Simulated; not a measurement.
# Cs2Ni2Cl6, B3LYP5: a self-consistent calculation at fixed positions

Program: an electronic-structure code (development build), plane waves with its own PAW datasets. The cell is strained, with displaced atoms. It was generated, and needn't be a real material.

## Input

Lengths are in Å, energies in eV and positions fractional. Keys for the starting density, mixing and convergence are left out.

```yaml
crystal:
  lattice:
    - [3.526452, 6.123246, -0.148661]
    - [-3.603364, 6.167651, 0.103421]
    - [-0.209233, -0.02168, 5.978842]
  atoms:
    - { symbol: Cs, position: [0.344572, 0.314924, 0.790027] }
    - { symbol: Cs, position: [0.685712, 0.644053, 0.268812] }
    - { symbol: Ni, position: [0.010558, 0.985017, 0.997454] }
    - { symbol: Ni, position: [0.966278, 0.031296, 0.527657] }
    - { symbol: Cl, position: [0.189857, 0.145746, 0.250455] }
    - { symbol: Cl, position: [0.847748, 0.323483, 0.787567] }
    - { symbol: Cl, position: [0.676253, 0.166385, 0.245048] }
    - { symbol: Cl, position: [0.854108, 0.864399, 0.716003] }
    - { symbol: Cl, position: [0.143375, 0.71722, 0.250573] }
    - { symbol: Cl, position: [0.313709, 0.822677, 0.766697] }
kpoints:
  mp_grid: { grid: [2, 2, 2], shift: [0, 0, 0] }
magnetization:
  spin_polarized: false
scf:
  occupations: { method: fermi_dirac }
hamiltonian:
  pseudopotentials: { kind: paw }
  xc: b3lyp5
basis:
  ecutwfc: 420
```

## Result

The hybrid ran on the mesh above. Its free energy and density were then corrected to a 3×3×3 mesh, by adding the change that a BLYP run showed between the two meshes.

- Free energy: -29556.6092 eV per cell, -2955.6609 eV per atom (its zero depends on the PAW datasets)
- Valence electrons: 96
- k-points at the start of the run: 8
- Spin: not polarised

Electrons near each atom are the smooth valence density's integral over a sphere (radii in Å: Cs 1.40, Ni 1.38, Cl 1.28). The spheres may overlap, only waves up to 11 Å⁻¹ are summed, and the values aren't ionic charges.

| Atom | Electrons |
|---|---|
| Cs 1 | 6.69 |
| Cs 2 | 6.69 |
| Ni 3 | 17.48 |
| Ni 4 | 17.52 |
| Cl 5 | 6.20 |
| Cl 6 | 6.25 |
| Cl 7 | 6.24 |
| Cl 8 | 6.37 |
| Cl 9 | 6.28 |
| Cl 10 | 6.24 |

Long-wave Fourier components of the smooth valence density, as its integral over the cell times exp(-iG·r), in electrons:

| h k l | d, Å | Re | Im |
|---|---|---|---|
| 0 1 0 | 6.193 | 35.4 | -2.16 |
| 1 1 0 | 6.145 | 36.0 | 0.97 |
| 1 0 0 | 6.124 | 34.3 | 2.11 |
| 0 0 1 | 5.968 | 2.02 | 2.51 |
| 0 1 1 | 4.426 | 1.12 | 3.91 |
| 1 0 -1 | 4.419 | -0.99 | -9.31 |
| 1 1 -1 | 4.298 | 2.57 | -4.57 |
| 1 1 1 | 4.264 | -0.40 | 3.37 |
| 0 1 -1 | 4.179 | -2.21 | -1.39 |
| 1 0 1 | 4.143 | 0.44 | -2.77 |
| 1 2 0 | 3.570 | 28.8 | 4.94 |
| 1 -1 0 | 3.558 | 26.9 | -0.52 |
| 2 1 0 | 3.531 | 28.4 | 3.44 |
| 1 -1 -1 | 3.155 | 3.68 | -9.71 |

This state isn't known to be the ground state.
